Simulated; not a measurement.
# KMgF3, r2SCAN: a self-consistent calculation at fixed positions

Program: an electronic-structure code (development build), plane waves with its own PAW datasets. The cell is strained, with displaced atoms. It was generated, and needn't be a real material.

## Input

Lengths are in Å, energies in eV and positions fractional. Keys for the starting density, mixing and convergence are left out.

```yaml
crystal:
  lattice:
    - [3.979334, 0.000141, -0.003813]
    - [0.000141, 3.979954, -0.000517]
    - [-0.003813, -0.000517, 3.97178]
  atoms:
    - { symbol: K, position: [0.503632, 0.453132, 0.530447] }
    - { symbol: Mg, position: [0.99498, 0.94457, 0.967113] }
    - { symbol: F, position: [0.458793, 0.995879, 0.017265] }
    - { symbol: F, position: [0.97523, 0.461898, 0.990063] }
    - { symbol: F, position: [0.981873, 0.988234, 0.5096] }
kpoints:
  mp_grid: { grid: [5, 5, 5], shift: [0.0, 0.5, 0.5] }
magnetization:
  spin_polarized: false
scf:
  occupations: { method: methfessel_paxton, width: 0.0496 }
  lower_state_search: "off"
hamiltonian:
  pseudopotentials: { kind: paw }
  xc: r2scan
basis:
  ecutwfc: 500
```

## Result

- Free energy: -5906.9780 eV per cell, -1181.3956 eV per atom (its zero depends on the PAW datasets)
- Energy extrapolated to zero smearing: -5906.9780 eV per cell
- Valence electrons: 40
- k-points at the start of the run: 63
- Spin: not polarised

Electrons near each atom are the smooth valence density's integral over a sphere (radii in Å: K 1.40, Mg 1.40, F 0.96). The spheres may overlap, only waves up to 11 Å⁻¹ are summed, and the values aren't ionic charges.

| Atom | Electrons |
|---|---|
| K 1 | 7.88 |
| Mg 2 | 10.14 |
| F 3 | 6.79 |
| F 4 | 6.79 |
| F 5 | 6.80 |

Long-wave Fourier components of the smooth valence density, as its integral over the cell times exp(-iG·r), in electrons:

| h k l | d, Å | Re | Im |
|---|---|---|---|
| 0 1 0 | 3.980 | 7.79 | 0.00 |
| 1 0 0 | 3.979 | 7.92 | 0.45 |
| 0 0 1 | 3.972 | 7.74 | 2.90 |
| 1 1 0 | 2.814 | 6.15 | 1.24 |
| 1 -1 0 | 2.814 | 5.85 | -4.24 |
| 1 0 -1 | 2.814 | 6.52 | -2.81 |
| 0 1 -1 | 2.812 | 5.74 | 2.23 |
| 0 1 1 | 2.811 | 5.43 | 2.03 |
| 1 0 1 | 2.808 | 5.90 | 0.69 |
| 1 1 -1 | 2.298 | -10.3 | -5.02 |
| 1 -1 -1 | 2.297 | -11.8 | -4.06 |
| 1 -1 1 | 2.295 | -10.8 | 0.72 |
| 1 1 1 | 2.295 | -11.8 | -0.26 |
| 0 2 0 | 1.990 | 18.4 | 7.96 |

This state isn't known to be the ground state.
